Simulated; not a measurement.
# Ba2S2P2F2, PBE: a self-consistent calculation at fixed positions

Program: an electronic-structure code (development build), plane waves with its own PAW datasets. The cell is a known structure type with other elements put in, then strained and with its atoms displaced. It was generated, and needn't be a real material.

## Input

Lengths are in Å, energies in eV and positions fractional. Keys for the starting density, mixing and convergence are left out.

```yaml
crystal:
  lattice:
    - [4.420075, 0.019593, 0.049985]
    - [0.019593, 4.263928, 0.026969]
    - [0.113737, 0.061366, 9.666369]
  atoms:
    - { symbol: Ba, position: [0.190303, 0.255601, 0.312981] }
    - { symbol: Ba, position: [0.759827, 0.773535, 0.667461] }
    - { symbol: S, position: [0.268855, 0.75586, 0.994293] }
    - { symbol: S, position: [0.732127, 0.225422, 0.980324] }
    - { symbol: P, position: [0.782277, 0.717752, 0.166138] }
    - { symbol: P, position: [0.281992, 0.254229, 0.867497] }
    - { symbol: F, position: [0.207331, 0.74289, 0.51751] }
    - { symbol: F, position: [0.758589, 0.268589, 0.501767] }
kpoints:
  mp_grid: { grid: [4, 4, 2], shift: [0.0, 0.5, 0.0] }
magnetization:
  spin_polarized: false
scf:
  occupations: { method: fermi_dirac }
  lower_state_search: "off"
hamiltonian:
  pseudopotentials: { kind: paw }
  xc: pbe
basis:
  ecutwfc: 420
```

## Result

- Free energy: -16836.2269 eV per cell, -2104.5284 eV per atom (its zero depends on the PAW datasets)
- Energy extrapolated to zero smearing: -16836.1404 eV per cell
- Valence electrons: 56
- k-points at the start of the run: 16
- Spin: not polarised

Electrons near each atom are the smooth valence density's integral over a sphere (radii in Å: Ba 1.40, S 1.32, P 1.39, F 0.96). The spheres may overlap, only waves up to 11 Å⁻¹ are summed, and the values aren't ionic charges.

| Atom | Electrons |
|---|---|
| Ba 1 | 7.35 |
| Ba 2 | 7.35 |
| S 3 | 5.15 |
| S 4 | 5.21 |
| P 5 | 4.18 |
| P 6 | 4.37 |
| F 7 | 6.69 |
| F 8 | 6.69 |

Long-wave Fourier components of the smooth valence density, as its integral over the cell times exp(-iG·r), in electrons:

| h k l | d, Å | Re | Im |
|---|---|---|---|
| 0 0 1 | 9.664 | -5.07 | 0.58 |
| 0 0 2 | 4.832 | 11.8 | -0.71 |
| 1 0 0 | 4.419 | 3.60 | 0.79 |
| 0 1 0 | 4.263 | -0.34 | 0.06 |
| 1 0 1 | 4.054 | -8.18 | -3.67 |
| 1 0 -1 | 3.984 | 0.46 | 0.98 |
| 0 1 1 | 3.919 | -3.92 | 0.39 |
| 0 1 -1 | 3.883 | 6.01 | -2.17 |
| 1 0 2 | 3.299 | 8.09 | -0.36 |
| 1 0 -2 | 3.224 | -8.12 | 0.37 |
| 0 0 3 | 3.221 | -1.98 | 6.19 |
| 0 1 2 | 3.217 | 11.0 | -0.11 |
| 0 1 -2 | 3.177 | -11.5 | 0.04 |
| 1 1 0 | 3.082 | 5.63 | 1.08 |

This state isn't known to be the ground state.
